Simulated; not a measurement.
# Ir4Ge8Tb3Ce, PBE: a self-consistent calculation at fixed positions

Program: an electronic-structure code (development build), plane waves with its own PAW datasets. The cell is a crystal's, with a point defect. It was generated, and needn't be a real material.

## Input

Lengths are in Å, energies in eV and positions fractional. Keys for the starting density, mixing and convergence are left out.

```yaml
crystal:
  lattice:
    - [0.027973, 0.017367, 9.129374]
    - [4.531038, 0.021393, 0.01352]
    - [2.291572, 7.927652, -4.542216]
  atoms:
    - { symbol: Ir, position: [0.387821, 0.342822, 0.285118] }
    - { symbol: Ir, position: [0.108886, 0.612822, 0.713386] }
    - { symbol: Ir, position: [0.612962, 0.64222, 0.716729] }
    - { symbol: Ir, position: [0.889031, 0.349066, 0.294627] }
    - { symbol: Ge, position: [0.644239, 0.210981, 0.586117] }
    - { symbol: Ge, position: [0.045934, 0.809241, 0.399075] }
    - { symbol: Ge, position: [0.354163, 0.787872, 0.398128] }
    - { symbol: Ge, position: [0.944886, 0.217335, 0.586685] }
    - { symbol: Ge, position: [0.56524, 0.438504, 0.14246] }
    - { symbol: Ge, position: [0.423079, 0.565016, 0.84035] }
    - { symbol: Tb, position: [0.259239, 0.984609, 0.006337] }
    - { symbol: Tb, position: [0.73668, 0.012892, 0.986773] }
    - { symbol: Ge, position: [0.081019, 0.442214, 0.144516] }
    - { symbol: Ge, position: [0.919269, 0.604672, 0.842355] }
    - { symbol: Ce, position: [0.697413, 0.810838, 0.425337] }
    - { symbol: Tb, position: [0.293018, 0.19716, 0.582931] }
kpoints:
  mp_grid: { grid: [3, 4, 3], shift: [0.0, 0.5, 0.0] }
magnetization:
  spin_polarized: false
scf:
  occupations: { method: fermi_dirac }
  lower_state_search: "off"
hamiltonian:
  pseudopotentials: { kind: paw }
  xc: pbe
basis:
  ecutwfc: 420
```

## Result

- Free energy: -118504.0030 eV per cell, -7406.5002 eV per atom (its zero depends on the PAW datasets)
- Energy extrapolated to zero smearing: -118502.6443 eV per cell
- Valence electrons: 249
- k-points at the start of the run: 18
- Spin: not polarised

Electrons near each atom are the smooth valence density's integral over a sphere (radii in Å: Ir 1.40, Ge 1.40, Tb 1.40, Ce 1.40). The spheres may overlap, only waves up to 11 Å⁻¹ are summed, and the values aren't ionic charges.

| Atom | Electrons |
|---|---|
| Ir 1 | 16.15 |
| Ir 2 | 16.03 |
| Ir 3 | 16.09 |
| Ir 4 | 16.02 |
| Ge 5 | 13.14 |
| Ge 6 | 13.00 |
| Ge 7 | 13.07 |
| Ge 8 | 13.14 |
| Ge 9 | 13.11 |
| Ge 10 | 13.18 |
| Tb 11 | 16.76 |
| Tb 12 | 16.74 |
| Ge 13 | 12.99 |
| Ge 14 | 13.06 |
| Ce 15 | 9.40 |
| Tb 16 | 16.90 |

Long-wave Fourier components of the smooth valence density, as its integral over the cell times exp(-iG·r), in electrons:

| h k l | d, Å | Re | Im |
|---|---|---|---|
| 0 0 1 | 7.925 | -17.2 | 4.41 |
| 1 0 0 | 7.924 | -2.03 | -7.13 |
| 1 0 -1 | 7.898 | 2.89 | 4.51 |
| 1 0 1 | 4.580 | -11.4 | 3.04 |
| 1 0 -2 | 4.565 | -1.29 | -3.02 |
| 2 0 -1 | 4.565 | -29.9 | -0.33 |
| 0 1 1 | 4.368 | -24.8 | 7.29 |
| 0 1 0 | 4.345 | -25.6 | -6.96 |
| 1 1 0 | 4.068 | 3.19 | 2.55 |
| 1 -1 -1 | 4.049 | 4.90 | -2.94 |
| 0 0 2 | 3.963 | -3.08 | -3.85 |
| 2 0 0 | 3.962 | 1.50 | 4.33 |
| 2 0 -2 | 3.949 | 6.30 | -6.83 |
| 1 1 1 | 3.635 | -4.24 | -3.78 |

This state isn't known to be the ground state.
